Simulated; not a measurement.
# Ag5Ba2LaS6, PBE: a self-consistent calculation at fixed positions

Program: an electronic-structure code (development build), plane waves with its own PAW datasets. The cell matches entry 8103408 of the Crystallography Open Database, at 1.043 times its volume per atom.

## Input

Lengths are in Å, energies in eV and positions fractional. Keys for the starting density, mixing and convergence are left out.

```yaml
crystal:
  lattice:
    - [0.0, 4.288933, 0.0]
    - [7.053059, -2.144467, 0.0]
    - [0.953555, 0.0, -11.33186]
  atoms:
    - { symbol: Ag, position: [0.01946, 0.03892, 0.7454] }
    - { symbol: Ag, position: [0.98054, 0.96108, 0.2546] }
    - { symbol: Ag, position: [0.0, 0.0, 0.0] }
    - { symbol: Ba, position: [0.25106, 0.50212, 0.29239] }
    - { symbol: Ba, position: [0.74894, 0.49788, 0.70761] }
    - { symbol: La, position: [0.5, 1.0, 0.5] }
    - { symbol: S, position: [0.157, 0.314, 0.8984] }
    - { symbol: S, position: [0.843, 0.686, 0.1016] }
    - { symbol: S, position: [0.1336, 0.2672, 0.5515] }
    - { symbol: S, position: [0.8664, 0.7328, 0.4485] }
    - { symbol: Ag, position: [0.3505, 0.701, 0.96514] }
    - { symbol: Ag, position: [0.6495, 0.299, 0.03486] }
    - { symbol: S, position: [0.4136, 0.8272, 0.7437] }
    - { symbol: S, position: [0.5864, 0.1728, 0.2563] }
kpoints:
  mp_grid: { grid: [5, 3, 2], shift: [0.0, 0.0, 0.0] }
magnetization:
  spin_polarized: false
scf:
  occupations: { method: fermi_dirac }
  lower_state_search: "off"
hamiltonian:
  pseudopotentials: { kind: paw }
  xc: pbe
basis:
  ecutwfc: 420
```

## Result

- Free energy: -61529.4349 eV per cell, -4394.9596 eV per atom (its zero depends on the PAW datasets)
- Energy extrapolated to zero smearing: -61529.4347 eV per cell
- Valence electrons: 162
- k-points at the start of the run: 16
- Spin: not polarised

Electrons near each atom are the smooth valence density's integral over a sphere (radii in Å: Ag 1.40, Ba 1.40, La 1.40, S 1.32). The spheres may overlap, only waves up to 11 Å⁻¹ are summed, and the values aren't ionic charges.

| Atom | Electrons |
|---|---|
| Ag 1 | 18.03 |
| Ag 2 | 18.03 |
| Ag 3 | 18.11 |
| Ba 4 | 7.34 |
| Ba 5 | 7.34 |
| La 6 | 8.15 |
| S 7 | 5.34 |
| S 8 | 5.34 |
| S 9 | 5.34 |
| S 10 | 5.34 |
| Ag 11 | 17.97 |
| Ag 12 | 17.97 |
| S 13 | 5.33 |
| S 14 | 5.33 |

Long-wave Fourier components of the smooth valence density, as its integral over the cell times exp(-iG·r), in electrons:

| h k l | d, Å | Re | Im |
|---|---|---|---|
| 0 0 1 | 11.332 | 36.2 | 0.00 |
| 0 1 0 | 7.028 | 33.5 | 0.00 |
| 0 1 1 | 6.210 | 0.49 | 0.00 |
| 0 1 -1 | 5.760 | -1.67 | 0.00 |
| 0 0 2 | 5.666 | 10.4 | 0.00 |
| 0 1 2 | 4.604 | -22.4 | 0.00 |
| 0 1 -2 | 4.241 | -2.38 | 0.00 |
| 1 -1 0 | 4.102 | 23.9 | 0.00 |
| 1 0 0 | 4.102 | 23.9 | 0.00 |
| 1 0 1 | 3.888 | 9.84 | 0.00 |
| 1 -1 -1 | 3.888 | 9.84 | 0.00 |
| 1 -1 1 | 3.827 | -7.24 | 0.00 |
| 1 0 -1 | 3.827 | -7.24 | 0.00 |
| 0 0 3 | 3.777 | 35.6 | 0.00 |

This state isn't known to be the ground state.
